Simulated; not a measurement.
# MnBa2TeO6, r2SCAN: a self-consistent calculation at fixed positions

Program: an electronic-structure code (development build), plane waves with its own PAW datasets. The cell is disordered. It was generated, and needn't be a real material.

## Input

Lengths are in Å, energies in eV and positions fractional. Keys for the starting density, mixing and convergence are left out.

```yaml
crystal:
  lattice:
    - [6.502394, 0.281802, -0.443872]
    - [0.271889, 4.741037, 0.366932]
    - [-0.415005, 0.825929, 5.265734]
  atoms:
    - { symbol: Mn, position: [0.615623, 0.887903, 0.872308] }
    - { symbol: Ba, position: [0.155547, 0.166991, 0.915746] }
    - { symbol: Ba, position: [0.877908, 0.86436, 0.426693] }
    - { symbol: Te, position: [0.559807, 0.432972, 0.590757] }
    - { symbol: O, position: [0.251363, 0.696664, 0.745794] }
    - { symbol: O, position: [0.483432, 0.821135, 0.233026] }
    - { symbol: O, position: [0.2727, 0.356702, 0.361474] }
    - { symbol: O, position: [0.90573, 0.557209, 0.065672] }
    - { symbol: O, position: [0.294225, 0.798412, 0.429615] }
    - { symbol: O, position: [0.46773, 0.488499, 0.960197] }
kpoints:
  mp_grid: { grid: [3, 4, 4], shift: [0.0, 0.0, 0.0] }
magnetization:
  spin_polarized: false
scf:
  occupations: { method: gaussian, width: 0.2642 }
  lower_state_search: "off"
hamiltonian:
  pseudopotentials: { kind: paw }
  xc: r2scan
basis:
  ecutwfc: 500
```

## Result

- Free energy: -26225.7373 eV per cell, -2622.5737 eV per atom (its zero depends on the PAW datasets)
- Energy extrapolated to zero smearing: -26225.5894 eV per cell
- Valence electrons: 87
- k-points at the start of the run: 26
- Spin: not polarised

Electrons near each atom are the smooth valence density's integral over a sphere (radii in Å: Mn 1.40, Ba 1.40, Te 1.40, O 0.95). The spheres may overlap, only waves up to 11 Å⁻¹ are summed, and the values aren't ionic charges.

| Atom | Electrons |
|---|---|
| Mn 1 | 14.22 |
| Ba 2 | 7.41 |
| Ba 3 | 7.42 |
| Te 4 | 14.09 |
| O 5 | 5.54 |
| O 6 | 5.57 |
| O 7 | 5.45 |
| O 8 | 5.48 |
| O 9 | 5.49 |
| O 10 | 5.47 |

Long-wave Fourier components of the smooth valence density, as the integral over the cell of the density times exp(-iG·r), in electrons:

| h k l | d, Å | Re | Im |
|---|---|---|---|
| 1 0 0 | 6.406 | -22.1 | -2.14 |
| 0 0 1 | 5.138 | 0.48 | 9.11 |
| 0 1 0 | 4.601 | -6.20 | 14.5 |
| 1 0 -1 | 4.374 | 6.66 | 13.6 |
| 1 1 0 | 3.991 | 0.13 | -0.62 |
| 0 1 1 | 3.932 | 6.26 | 1.40 |
| 1 0 1 | 3.722 | -2.20 | -3.93 |
| 1 -1 0 | 3.526 | 8.78 | 8.08 |
| 1 -1 -1 | 3.373 | -2.23 | 8.10 |
| 1 1 1 | 3.330 | -20.9 | -0.57 |
| 2 0 0 | 3.203 | 4.49 | -6.58 |
| 0 1 -1 | 3.078 | 5.12 | 3.02 |
| 1 1 -1 | 3.000 | -15.4 | -12.2 |
| 2 0 -1 | 2.944 | -11.7 | -4.79 |

This state isn't known to be the ground state. Spin polarisation was switched off, and a magnetic state may lie much lower.
